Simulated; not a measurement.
# Co2B6V2, PBE: a self-consistent calculation at fixed positions

Program: an electronic-structure code (development build), plane waves with its own PAW datasets. The cell is disordered. It was generated, and needn't be a real material.

## Input

Lengths are in Å, energies in eV and positions fractional. Keys for the starting density, mixing and convergence are left out.

```yaml
crystal:
  lattice:
    - [4.967643, -0.355364, 0.301989]
    - [0.553774, 3.256067, -1.494055]
    - [-0.089649, 2.626109, 4.277737]
  atoms:
    - { symbol: Co, position: [0.9955, 0.761748, 0.2144] }
    - { symbol: Co, position: [0.285547, 0.050893, 0.835654] }
    - { symbol: B, position: [0.270769, 0.484195, 0.483019] }
    - { symbol: B, position: [0.659859, 0.500621, 0.007706] }
    - { symbol: V, position: [0.510543, 0.911804, 0.281227] }
    - { symbol: V, position: [0.889469, 0.219308, 0.522619] }
    - { symbol: B, position: [0.990602, 0.290633, 0.045875] }
    - { symbol: B, position: [0.075844, 0.611274, 0.757919] }
    - { symbol: B, position: [0.739111, 0.035748, 0.917211] }
    - { symbol: B, position: [0.322663, 0.452128, 0.109498] }
kpoints:
  mp_grid: { grid: [4, 5, 4], shift: [0.0, 0.5, 0.0] }
magnetization:
  spin_polarized: false
scf:
  occupations: { method: fermi_dirac }
  lower_state_search: "off"
hamiltonian:
  pseudopotentials: { kind: paw }
  xc: pbe
basis:
  ecutwfc: 420
```

## Result

- Free energy: -17010.1989 eV per cell, -1701.0199 eV per atom (its zero depends on the PAW datasets)
- Energy extrapolated to zero smearing: -17010.0834 eV per cell
- Valence electrons: 78
- k-points at the start of the run: 42
- Spin: not polarised

Electrons near each atom are the smooth valence density's integral over a sphere (radii in Å: Co 1.39, B 1.15, V 1.40). The spheres may overlap, only waves up to 11 Å⁻¹ are summed, and the values aren't ionic charges.

| Atom | Electrons |
|---|---|
| Co 1 | 17.92 |
| Co 2 | 17.38 |
| B 3 | 3.08 |
| B 4 | 3.11 |
| V 5 | 12.72 |
| V 6 | 12.57 |
| B 7 | 3.60 |
| B 8 | 3.10 |
| B 9 | 3.23 |
| B 10 | 3.33 |

Long-wave Fourier components of the smooth valence density, as its integral over the cell times exp(-iG·r), in electrons:

| h k l | d, Å | Re | Im |
|---|---|---|---|
| 0 0 1 | 4.986 | 4.14 | -9.95 |
| 1 0 0 | 4.979 | 10.9 | -7.67 |
| 0 1 0 | 3.593 | 18.6 | 3.47 |
| 1 0 -1 | 3.543 | -13.9 | -5.03 |
| 1 0 1 | 3.504 | 6.88 | -13.4 |
| 0 1 1 | 3.091 | 23.4 | 9.85 |
| 1 1 0 | 3.006 | -6.45 | -4.54 |
| 1 -1 0 | 2.829 | -8.01 | -9.35 |
| 0 1 -1 | 2.766 | -15.8 | 2.62 |
| 1 1 1 | 2.685 | 9.37 | 2.90 |
| 1 -1 -1 | 2.571 | 3.25 | -18.8 |
| 0 0 2 | 2.493 | -12.9 | 5.12 |
| 2 0 0 | 2.490 | 8.18 | 11.0 |
| 1 1 -1 | 2.477 | -22.2 | 0.43 |

This state isn't known to be the ground state.
